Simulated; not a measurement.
# Mn2S4Cs4, r2SCAN: a self-consistent calculation at fixed positions

Program: an electronic-structure code (development build), plane waves with its own PAW datasets. The cell is strained, with displaced atoms. It was generated, and needn't be a real material.

## Input

Lengths are in Å, energies in eV and positions fractional. Keys for the starting density, mixing and convergence are left out.

```yaml
crystal:
  lattice:
    - [-0.080387, -0.123265, 6.483578]
    - [7.479276, -0.184117, -0.095114]
    - [3.612662, 6.696036, -3.421768]
  atoms:
    - { symbol: Mn, position: [0.261462, 0.009899, 0.979733] }
    - { symbol: Mn, position: [0.699438, 0.983186, 0.999634] }
    - { symbol: S, position: [0.92231, 0.267821, 0.827917] }
    - { symbol: S, position: [0.10796, 0.742852, 0.183342] }
    - { symbol: S, position: [0.602907, 0.074553, 0.217692] }
    - { symbol: S, position: [0.435404, 0.909524, 0.808243] }
    - { symbol: Cs, position: [0.163575, 0.188361, 0.284982] }
    - { symbol: Cs, position: [0.867999, 0.808582, 0.701822] }
    - { symbol: Cs, position: [0.330035, 0.515509, 0.666318] }
    - { symbol: Cs, position: [0.596898, 0.522035, 0.295624] }
kpoints:
  mp_grid: { grid: [3, 3, 3], shift: [0.5, 0.5, 0.5] }
magnetization:
  spin_polarized: false
scf:
  occupations: { method: cold, width: 0.1035 }
  lower_state_search: "off"
hamiltonian:
  pseudopotentials: { kind: paw }
  xc: r2scan
basis:
  ecutwfc: 500
```

## Result

- Free energy: -34180.0637 eV per cell, -3418.0064 eV per atom (its zero depends on the PAW datasets)
- Energy extrapolated to zero smearing: -34180.0722 eV per cell
- Valence electrons: 90
- k-points at the start of the run: 14
- Spin: not polarised

Electrons near each atom are the smooth valence density's integral over a sphere (radii in Å: Mn 1.40, S 1.32, Cs 1.40). The spheres may overlap, only waves up to 11 Å⁻¹ are summed, and the values aren't ionic charges.

| Atom | Electrons |
|---|---|
| Mn 1 | 14.23 |
| Mn 2 | 14.50 |
| S 3 | 5.27 |
| S 4 | 5.28 |
| S 5 | 5.29 |
| S 6 | 5.53 |
| Cs 7 | 6.71 |
| Cs 8 | 6.71 |
| Cs 9 | 6.69 |
| Cs 10 | 6.71 |

Long-wave Fourier components of the smooth valence density, as its integral over the cell times exp(-iG·r), in electrons:

| h k l | d, Å | Re | Im |
|---|---|---|---|
| 0 0 1 | 6.716 | 26.0 | 0.45 |
| 0 1 0 | 6.673 | 27.0 | 2.69 |
| 0 1 1 | 6.394 | 25.9 | 1.07 |
| 1 0 -1 | 5.928 | -2.78 | -2.44 |
| 1 0 0 | 5.747 | -6.04 | -3.01 |
| 1 -1 -1 | 4.960 | -4.29 | 1.85 |
| 1 1 0 | 4.831 | -5.71 | 0.15 |
| 1 1 -1 | 4.043 | -7.20 | -1.52 |
| 1 -1 0 | 3.996 | -0.39 | 2.49 |
| 1 -1 -2 | 3.984 | -6.84 | 0.37 |
| 0 1 -1 | 3.929 | 32.2 | -1.32 |
| 1 1 1 | 3.812 | -6.80 | -4.64 |
| 0 1 2 | 3.758 | 28.8 | 4.57 |
| 1 0 -2 | 3.754 | -3.75 | 1.54 |

This state isn't known to be the ground state.
